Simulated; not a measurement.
# Mo6Os2, a composed functional: a self-consistent calculation at fixed positions

Program: an electronic-structure code (development build), plane waves with its own PAW datasets. The cell is a known structure type with other elements put in, at an estimated volume. It was generated, and needn't be a real material.

## Input

Lengths are in Å, energies in eV and positions fractional. Keys for the starting density, mixing and convergence are left out.

```yaml
crystal:
  lattice:
    - [4.991873, 0.0, 0.0]
    - [0.0, 4.991873, 0.0]
    - [0.0, 0.0, 4.991873]
  atoms:
    - { symbol: Mo, position: [0.25, 0.0, 0.5] }
    - { symbol: Mo, position: [0.5, 0.75, 0.0] }
    - { symbol: Mo, position: [0.75, 0.0, 0.5] }
    - { symbol: Mo, position: [0.5, 0.25, 0.0] }
    - { symbol: Mo, position: [0.0, 0.5, 0.75] }
    - { symbol: Mo, position: [0.0, 0.5, 0.25] }
    - { symbol: Os, position: [0.0, 0.0, 0.0] }
    - { symbol: Os, position: [0.5, 0.5, 0.5] }
kpoints:
  mp_grid: { grid: [4, 4, 4], shift: [0.5, 0.5, 0.5] }
magnetization:
  spin_polarized: false
scf:
  occupations: { method: fermi_dirac, width: 0.0153 }
  lower_state_search: "off"
hamiltonian:
  pseudopotentials: { kind: paw }
  xc: { exchange: r2scan, correlation: pbe }
basis:
  ecutwfc: 500
```

## Result

- Free energy: -52592.9298 eV per cell, -6574.1162 eV per atom (its zero depends on the PAW datasets)
- Energy extrapolated to zero smearing: -52592.9297 eV per cell
- Valence electrons: 116
- k-points at the start of the run: 4
- Spin: not polarised

Electrons near each atom are the smooth valence density's integral over a sphere (radii in Å: Mo 1.40, Os 1.40). The spheres may overlap, only waves up to 11 Å⁻¹ are summed, and the values aren't ionic charges.

| Atom | Electrons |
|---|---|
| Mo 1 | 12.87 |
| Mo 2 | 12.87 |
| Mo 3 | 12.87 |
| Mo 4 | 12.87 |
| Mo 5 | 12.87 |
| Mo 6 | 12.87 |
| Os 7 | 15.03 |
| Os 8 | 15.03 |

Long-wave Fourier components of the smooth valence density, as its integral over the cell times exp(-iG·r), in electrons:

| h k l | d, Å | Re | Im |
|---|---|---|---|
| 0 1 1 | 3.530 | 3.13 | 0.00 |
| 0 1 -1 | 3.530 | 3.13 | 0.00 |
| 1 0 1 | 3.530 | 3.13 | 0.00 |
| 1 0 -1 | 3.530 | 3.13 | 0.00 |
| 1 1 0 | 3.530 | 3.13 | 0.00 |
| 1 -1 0 | 3.530 | 3.13 | 0.00 |
| 0 0 2 | 2.496 | 27.0 | 0.00 |
| 0 2 0 | 2.496 | 27.0 | 0.00 |
| 2 0 0 | 2.496 | 27.0 | 0.00 |
| 0 1 2 | 2.232 | 20.8 | 0.00 |
| 0 1 -2 | 2.232 | 20.8 | 0.00 |
| 0 2 1 | 2.232 | -20.8 | 0.00 |
| 0 2 -1 | 2.232 | -20.8 | 0.00 |
| 1 0 2 | 2.232 | -20.8 | 0.00 |

This state isn't known to be the ground state.
